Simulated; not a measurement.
# RuHg, PBE +U: a self-consistent calculation at fixed positions

Program: an electronic-structure code (development build), plane waves with its own PAW datasets. The cell is a known structure type with other elements put in, then strained and with its atoms displaced. It was generated, and needn't be a real material.

## Input

Lengths are in Å, energies in eV and positions fractional. Keys for the starting density, mixing and convergence are left out.

```yaml
crystal:
  lattice:
    - [3.304586, -0.060932, 0.005642]
    - [-0.060932, 3.209507, -0.063408]
    - [0.005642, -0.063408, 3.354837]
  atoms:
    - { symbol: Ru, position: [0.994329, 0.05361, 0.038058] }
    - { symbol: Hg, position: [0.46492, 0.487779, 0.554076] }
kpoints:
  mp_grid: { grid: [5, 6, 5], shift: [0.5, 0.5, 0.0] }
magnetization:
  spin_polarized: true
  magnetic_field: -3.88
scf:
  occupations: { method: cold, width: 0.0946 }
hamiltonian:
  pseudopotentials: { kind: paw }
  xc: pbe
  hubbard: { projectors: atomic, sites: [{ species: Ru, l: d, u_eff: 0.74 }] }
basis:
  ecutwfc: 420
```

## Result

- Free energy: -19689.9758 eV per cell, -9844.9879 eV per atom (its zero depends on the PAW datasets)
- Energy extrapolated to zero smearing: -19689.9766 eV per cell
- Valence electrons: 36
- k-points at the start of the run: 75
- Spin: collinear
- Total spin moment of the cell: about -1.4 μB

Electrons near each atom are the smooth valence density's integral over a sphere (radii in Å: Ru 1.40, Hg 1.40). The spheres may overlap, only waves up to 11 Å⁻¹ are summed, and the values aren't ionic charges. The spin moments are the program's own, from other spheres that don't overlap.

| Atom | Electrons | Spin moment, μB |
|---|---|---|
| Ru 1 | 14.93 | -1.29 |
| Hg 2 | 18.77 | -0.03 |

Eigenvalues of the Hubbard occupation matrices (spin up; spin down):

- Ru 1 4d: 0.61 0.64 0.69 0.72 0.75; 0.92 0.93 0.93 0.94 0.94

Long-wave Fourier components of the smooth valence density, as its integral over the cell times exp(-iG·r), in electrons:

| h k l | d, Å | Re | Im |
|---|---|---|---|
| 0 0 1 | 3.353 | -2.51 | 2.02 |
| 1 0 0 | 3.303 | -2.65 | -2.58 |
| 0 1 0 | 3.206 | -3.47 | -4.41 |
| 0 1 -1 | 2.363 | 16.3 | 3.23 |
| 1 0 1 | 2.356 | 16.9 | -2.65 |
| 1 0 -1 | 2.350 | 15.3 | 7.15 |
| 1 -1 0 | 2.345 | 16.4 | 4.05 |
| 0 1 1 | 2.274 | 14.9 | -6.24 |
| 1 1 0 | 2.259 | 15.5 | 0.63 |
| 1 -1 1 | 1.949 | -1.77 | 2.19 |
| 1 1 -1 | 1.896 | -0.42 | -4.54 |
| 1 -1 -1 | 1.895 | -1.94 | -0.25 |
| 1 1 1 | 1.851 | -2.46 | -2.31 |
| 0 0 2 | 1.677 | 8.05 | -5.43 |

This state isn't known to be the ground state.
